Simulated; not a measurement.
# Sb4, r2SCAN: a self-consistent calculation at fixed positions

Program: an electronic-structure code (development build), plane waves with its own PAW datasets. The cell is strained, with displaced atoms. It was generated, and needn't be a real material.

## Input

Lengths are in Å, energies in eV and positions fractional. Keys for the starting density, mixing and convergence are left out.

```yaml
crystal:
  lattice:
    - [6.533893, 4.15697, 0.253627]
    - [-2.062603, 3.957158, -0.17291]
    - [0.129997, -2.738753, 3.897932]
  atoms:
    - { symbol: Sb, position: [0.381473, 0.144745, 0.301909] }
    - { symbol: Sb, position: [0.886953, 0.62973, 0.308551] }
    - { symbol: Sb, position: [0.117582, 0.325723, 0.682713] }
    - { symbol: Sb, position: [0.637151, 0.861653, 0.719281] }
kpoints:
  mp_grid: { grid: [3, 5, 5], shift: [0.5, 0.0, 0.0] }
magnetization:
  spin_polarized: false
scf:
  occupations: { method: fermi_dirac }
  lower_state_search: "off"
hamiltonian:
  pseudopotentials: { kind: paw }
  xc: r2scan
basis:
  ecutwfc: 500
```

## Result

- Free energy: -25996.1866 eV per cell, -6499.0466 eV per atom (its zero depends on the PAW datasets)
- Energy extrapolated to zero smearing: -25996.1750 eV per cell
- Valence electrons: 60
- k-points at the start of the run: 38
- Spin: not polarised

Electrons near each atom are the smooth valence density's integral over a sphere (radii in Å: Sb 1.40). The spheres may overlap, only waves up to 11 Å⁻¹ are summed, and the values aren't ionic charges.

| Atom | Electrons |
|---|---|
| Sb 1 | 12.95 |
| Sb 2 | 13.01 |
| Sb 3 | 13.00 |
| Sb 4 | 12.97 |

Long-wave Fourier components of the smooth valence density, as its integral over the cell times exp(-iG·r), in electrons:

| h k l | d, Å | Re | Im |
|---|---|---|---|
| 1 0 0 | 7.465 | 1.48 | 0.80 |
| 0 1 -1 | 3.985 | 1.29 | -0.69 |
| 0 0 1 | 3.838 | -13.5 | 0.14 |
| 1 0 -1 | 3.834 | -0.53 | 0.94 |
| 1 1 -1 | 3.825 | 7.08 | 0.30 |
| 2 0 0 | 3.732 | 1.81 | 0.01 |
| 0 1 0 | 3.709 | 1.17 | -1.91 |
| 1 -1 0 | 3.423 | 4.44 | -0.41 |
| 1 -1 1 | 3.271 | -36.7 | 4.26 |
| 1 1 0 | 3.230 | -36.7 | -0.82 |
| 1 0 1 | 3.106 | -3.44 | 1.24 |
| 2 0 -1 | 3.100 | -34.8 | 1.85 |
| 2 1 -1 | 3.020 | -0.92 | 2.20 |
| 2 -1 0 | 2.732 | -1.05 | -0.77 |

This state isn't known to be the ground state.
